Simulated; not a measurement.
# S4Bi4Mn2, r2SCAN: a self-consistent calculation at fixed positions

Program: an electronic-structure code (development build), plane waves with its own PAW datasets. The cell is a known structure type with other elements put in, at an estimated volume. It was generated, and needn't be a real material.

## Input

Lengths are in Å, energies in eV and positions fractional. Keys for the starting density, mixing and convergence are left out.

```yaml
crystal:
  lattice:
    - [0.0, 0.0, 5.938921]
    - [6.716311, 0.0, 0.0]
    - [3.358155, 6.198365, -2.96946]
  atoms:
    - { symbol: S, position: [0.8996, 0.2877, 0.7992] }
    - { symbol: S, position: [0.1004, 0.7123, 0.2008] }
    - { symbol: S, position: [0.6004, 0.0869, 0.2008] }
    - { symbol: S, position: [0.3996, 0.9131, 0.7992] }
    - { symbol: Bi, position: [0.14885, 0.19605, 0.2977] }
    - { symbol: Bi, position: [0.85115, 0.80395, 0.7023] }
    - { symbol: Bi, position: [0.35115, 0.49375, 0.7023] }
    - { symbol: Bi, position: [0.64885, 0.50625, 0.2977] }
    - { symbol: Mn, position: [0.25, 0.0, 0.0] }
    - { symbol: Mn, position: [0.75, 0.0, 0.0] }
kpoints:
  mp_grid: { grid: [4, 3, 3], shift: [0.5, 0.0, 0.5] }
magnetization:
  spin_polarized: false
scf:
  occupations: { method: fermi_dirac }
  lower_state_search: "off"
hamiltonian:
  pseudopotentials: { kind: paw }
  xc: r2scan
basis:
  ecutwfc: 500
```

## Result

- Free energy: -61073.3104 eV per cell, -6107.3310 eV per atom (its zero depends on the PAW datasets)
- Energy extrapolated to zero smearing: -61073.1528 eV per cell
- Valence electrons: 114
- k-points at the start of the run: 12
- Spin: not polarised

Electrons near each atom are the smooth valence density's integral over a sphere (radii in Å: S 1.32, Bi 1.40, Mn 1.40). The spheres may overlap, only waves up to 11 Å⁻¹ are summed, and the values aren't ionic charges.

| Atom | Electrons |
|---|---|
| S 1 | 5.32 |
| S 2 | 5.32 |
| S 3 | 5.32 |
| S 4 | 5.32 |
| Bi 5 | 12.62 |
| Bi 6 | 12.62 |
| Bi 7 | 12.62 |
| Bi 8 | 12.62 |
| Mn 9 | 14.70 |
| Mn 10 | 14.70 |

Long-wave Fourier components of the smooth valence density, as its integral over the cell times exp(-iG·r), in electrons:

| h k l | d, Å | Re | Im |
|---|---|---|---|
| 0 0 1 | 6.198 | 18.3 | 0.00 |
| 0 1 0 | 5.905 | 16.5 | 0.00 |
| 0 1 1 | 5.905 | 16.5 | 0.00 |
| 1 -1 0 | 3.614 | 17.5 | 0.00 |
| 1 1 1 | 3.614 | -17.5 | 0.00 |
| 1 1 -1 | 3.614 | 17.5 | 0.00 |
| 1 -1 -2 | 3.614 | -17.5 | 0.00 |
| 0 1 -1 | 3.519 | 40.4 | 0.00 |
| 0 1 2 | 3.519 | 40.4 | 0.00 |
| 0 2 1 | 3.358 | 0.63 | 0.00 |
| 0 0 2 | 3.099 | -14.7 | 0.00 |
| 2 0 -1 | 2.970 | 20.3 | 0.00 |
| 0 2 0 | 2.953 | 21.7 | 0.00 |
| 0 2 2 | 2.953 | 21.7 | 0.00 |

This state isn't known to be the ground state.
